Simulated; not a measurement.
# K4C2Br2F12, PBE: a self-consistent calculation at fixed positions

Program: an electronic-structure code (development build), plane waves with its own PAW datasets. The cell is a slab in vacuum. It was generated, and needn't be a real material.

## Input

Lengths are in Å, energies in eV and positions fractional. Keys for the starting density, mixing and convergence are left out.

```yaml
crystal:
  lattice:
    - [5.718931, 0.0, 0.0]
    - [2.96306, 5.00818, 0.0]
    - [0.0, 0.0, 23.26983108]
  atoms:
    - { symbol: K, position: [0.535241, 0.555143, 0.47686594] }
    - { symbol: K, position: [0.862443, 0.872436, 0.66225203] }
    - { symbol: K, position: [0.870391, 0.870293, 0.37037064] }
    - { symbol: K, position: [0.169059, 0.227232, 0.57739895] }
    - { symbol: C, position: [0.52897, 0.561537, 0.32977065] }
    - { symbol: C, position: [0.838927, 0.890612, 0.52363106] }
    - { symbol: Br, position: [0.2107, 0.191402, 0.4219088] }
    - { symbol: Br, position: [0.530279, 0.543015, 0.61943668] }
    - { symbol: F, position: [0.505204, 0.032213, 0.4653623] }
    - { symbol: F, position: [0.814834, 0.440603, 0.66924381] }
    - { symbol: F, position: [0.338097, 0.403057, 0.37346504] }
    - { symbol: F, position: [0.685117, 0.707439, 0.57771676] }
    - { symbol: F, position: [0.885583, 0.379164, 0.3757159] }
    - { symbol: F, position: [0.212626, 0.733501, 0.57892883] }
    - { symbol: F, position: [0.043824, 0.066104, 0.47251467] }
    - { symbol: F, position: [0.371146, 0.394112, 0.67022935] }
    - { symbol: F, position: [0.026342, 0.505779, 0.47397016] }
    - { symbol: F, position: [0.328372, 0.894511, 0.66618997] }
    - { symbol: F, position: [0.341451, 0.90613, 0.37155312] }
    - { symbol: F, position: [0.669044, 0.255452, 0.5732311] }
kpoints:
  mp_grid: { grid: [4, 4, 1], shift: [0.0, 0.0, 0.0] }
magnetization:
  spin_polarized: false
scf:
  occupations: { method: fermi_dirac }
hamiltonian:
  pseudopotentials: { kind: paw }
  xc: pbe
basis:
  ecutwfc: 420
```

## Result

- Free energy: -21897.2516 eV per cell, -1094.8626 eV per atom (its zero depends on the PAW datasets)
- Energy extrapolated to zero smearing: -21897.1162 eV per cell
- Valence electrons: 142
- k-points at the start of the run: 10
- Spin: not polarised

Electrons near each atom are the smooth valence density's integral over a sphere (radii in Å: K 1.40, C 1.06, Br 1.40, F 0.96). The spheres may overlap, only waves up to 11 Å⁻¹ are summed, and the values aren't ionic charges.

| Atom | Electrons |
|---|---|
| K 1 | 7.85 |
| K 2 | 7.85 |
| K 3 | 7.81 |
| K 4 | 7.85 |
| C 5 | 3.00 |
| C 6 | 3.05 |
| Br 7 | 7.45 |
| Br 8 | 7.53 |
| F 9 | 6.76 |
| F 10 | 6.72 |
| F 11 | 6.64 |
| F 12 | 6.72 |
| F 13 | 6.68 |
| F 14 | 6.73 |
| F 15 | 6.71 |
| F 16 | 6.68 |
| F 17 | 6.67 |
| F 18 | 6.66 |
| F 19 | 6.71 |
| F 20 | 6.75 |

Long-wave Fourier components of the smooth valence density, as its integral over the cell times exp(-iG·r), in electrons:

| h k l | d, Å | Re | Im |
|---|---|---|---|
| 0 0 1 | 23.270 | -108 | 11.7 |
| 0 0 2 | 11.635 | 34.2 | -9.16 |
| 0 0 3 | 7.757 | 24.7 | -4.69 |
| 0 0 4 | 5.817 | -34.9 | 13.2 |
| 1 1 0 | 5.010 | 1.61 | -10.6 |
| 0 1 0 | 5.008 | -6.76 | 1.16 |
| 1 0 0 | 4.922 | -3.96 | -3.27 |
| 1 1 1 | 4.898 | -0.34 | 13.6 |
| 1 1 -1 | 4.898 | 1.40 | 3.70 |
| 0 1 1 | 4.896 | -0.72 | -2.70 |
| 0 1 -1 | 4.896 | 7.40 | 3.88 |
| 1 0 1 | 4.816 | -2.46 | -0.37 |
| 1 0 -1 | 4.816 | 5.40 | 5.78 |
| 0 0 5 | 4.654 | 9.31 | -6.12 |

This state isn't known to be the ground state.
